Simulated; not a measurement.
# Zr3In, r2SCAN: a self-consistent calculation at fixed positions

Program: an electronic-structure code (development build), plane waves with its own PAW datasets. The cell matches entry 1539279 of the Crystallography Open Database, at 0.964 times its volume per atom.

## Input

Lengths are in Å, energies in eV and positions fractional. Keys for the starting density, mixing and convergence are left out.

```yaml
crystal:
  lattice:
    - [4.40563222, 0.0, 0.0]
    - [0.0, 4.40563222, 0.0]
    - [0.0, 0.0, 4.40563222]
  atoms:
    - { symbol: Zr, position: [0.0, 0.5, 0.5] }
    - { symbol: Zr, position: [0.5, 0.0, 0.5] }
    - { symbol: Zr, position: [0.5, 0.5, 0.0] }
    - { symbol: In, position: [0.0, 0.0, 0.0] }
kpoints:
  mp_grid: { grid: [4, 4, 4], shift: [0.0, 0.0, 0.0] }
magnetization:
  spin_polarized: false
scf:
  occupations: { method: tetrahedron }
  lower_state_search: "off"
hamiltonian:
  pseudopotentials: { kind: paw }
  xc: r2scan
basis:
  ecutwfc: 500
```

## Result

- Free energy: -18198.1022 eV per cell, -4549.5255 eV per atom (its zero depends on the PAW datasets)
- Valence electrons: 49
- k-points at the start of the run: 10
- Spin: not polarised

Electrons near each atom are the smooth valence density's integral over a sphere (radii in Å: Zr 1.40, In 1.40). The spheres may overlap, only waves up to 11 Å⁻¹ are summed, and the values aren't ionic charges.

| Atom | Electrons |
|---|---|
| Zr 1 | 10.11 |
| Zr 2 | 10.11 |
| Zr 3 | 10.11 |
| In 4 | 11.73 |

Long-wave Fourier components of the smooth valence density, as its integral over the cell times exp(-iG·r), in electrons:

| h k l | d, Å | Re | Im |
|---|---|---|---|
| 0 0 1 | 4.406 | 1.45 | 0.00 |
| 0 1 0 | 4.406 | 1.45 | 0.00 |
| 1 0 0 | 4.406 | 1.45 | 0.00 |
| 0 1 1 | 3.115 | 1.75 | 0.00 |
| 0 1 -1 | 3.115 | 1.75 | 0.00 |
| 1 0 1 | 3.115 | 1.75 | 0.00 |
| 1 0 -1 | 3.115 | 1.75 | 0.00 |
| 1 1 0 | 3.115 | 1.75 | 0.00 |
| 1 -1 0 | 3.115 | 1.75 | 0.00 |
| 1 1 1 | 2.544 | 20.6 | 0.00 |
| 1 1 -1 | 2.544 | 20.6 | 0.00 |
| 1 -1 1 | 2.544 | 20.6 | 0.00 |
| 1 -1 -1 | 2.544 | 20.6 | 0.00 |
| 0 0 2 | 2.203 | 16.7 | 0.00 |

This state isn't known to be the ground state.
